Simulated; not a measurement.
# Cu4Na2O6, PBE: a self-consistent calculation at fixed positions

Program: an electronic-structure code (development build), plane waves with its own PAW datasets. The cell is a known structure type with other elements put in, at an estimated volume. It was generated, and needn't be a real material.

## Input

Lengths are in Å, energies in eV and positions fractional. Keys for the starting density, mixing and convergence are left out.

```yaml
crystal:
  lattice:
    - [2.84042663, 4.91976189, 0.0]
    - [-2.84042663, 4.91976189, 0.0]
    - [-2.84042663, 1.6399176, 5.85484391]
  atoms:
    - { symbol: Cu, position: [0.0, 0.5, 0.0] }
    - { symbol: Cu, position: [0.5, 0.0, 0.0] }
    - { symbol: Cu, position: [0.5, 0.5, 0.0] }
    - { symbol: Cu, position: [0.0, 0.0, 0.0] }
    - { symbol: Na, position: [0.1686, 0.6628, 0.5058] }
    - { symbol: Na, position: [0.8314, 0.3372, 0.4942] }
    - { symbol: O, position: [0.1224, 0.7552, 0.8497] }
    - { symbol: O, position: [0.1224, 0.2727, 0.8497] }
    - { symbol: O, position: [0.6049, 0.2727, 0.8497] }
    - { symbol: O, position: [0.8776, 0.2448, 0.1503] }
    - { symbol: O, position: [0.3951, 0.7273, 0.1503] }
    - { symbol: O, position: [0.8776, 0.7273, 0.1503] }
kpoints:
  mp_grid: { grid: [4, 4, 3], shift: [0.0, 0.0, 0.5] }
magnetization:
  spin_polarized: true
scf:
  occupations: { method: cold, width: 0.014 }
hamiltonian:
  pseudopotentials: { kind: paw }
  xc: pbe
basis:
  ecutwfc: 420
```

## Result

- Free energy: -32871.6510 eV per cell, -2739.3042 eV per atom (its zero depends on the PAW datasets)
- Energy extrapolated to zero smearing: -32871.6508 eV per cell
- Valence electrons: 130
- k-points at the start of the run: 26 (the crystal's symmetry wasn't imposed)
- Spin: collinear
- Total spin moment of the cell: about 1.1 μB

Electrons near each atom are the smooth valence density's integral over a sphere (radii in Å: Cu 1.40, Na 1.40, O 0.95). The spheres may overlap, only waves up to 11 Å⁻¹ are summed, and the values aren't ionic charges. The spin moments are the program's own, from other spheres that don't overlap.

| Atom | Electrons | Spin moment, μB |
|---|---|---|
| Cu 1 | 19.88 | -0.07 |
| Cu 2 | 19.89 | -0.09 |
| Cu 3 | 19.88 | -0.06 |
| Cu 4 | 19.99 | 0.79 |
| Na 5 | 8.20 | 0.00 |
| Na 6 | 8.20 | 0.00 |
| O 7 | 5.72 | 0.09 |
| O 8 | 5.72 | 0.08 |
| O 9 | 5.72 | 0.08 |
| O 10 | 5.72 | 0.09 |
| O 11 | 5.72 | 0.08 |
| O 12 | 5.72 | 0.08 |

Long-wave Fourier components of the smooth valence density, as its integral over the cell times exp(-iG·r), in electrons:

| h k l | d, Å | Re | Im |
|---|---|---|---|
| 0 0 1 | 5.855 | 73.5 | 0.00 |
| 1 1 0 | 4.737 | 14.6 | 0.00 |
| 0 1 1 | 4.737 | 14.6 | 0.00 |
| 1 0 0 | 4.737 | 14.6 | 0.00 |
| 0 1 0 | 4.292 | -10.6 | 0.00 |
| 1 0 -1 | 4.292 | -10.6 | 0.00 |
| 1 1 1 | 4.292 | -10.6 | 0.00 |
| 1 1 -1 | 3.276 | 3.19 | 0.00 |
| 0 1 2 | 3.276 | 3.19 | 0.00 |
| 1 0 1 | 3.276 | 3.19 | 0.00 |
| 0 0 2 | 2.927 | 61.5 | 0.00 |
| 0 1 -1 | 2.859 | -0.93 | 0.00 |
| 1 0 -2 | 2.859 | -0.94 | 0.00 |
| 1 1 2 | 2.859 | -0.94 | 0.00 |

This state isn't known to be the ground state.
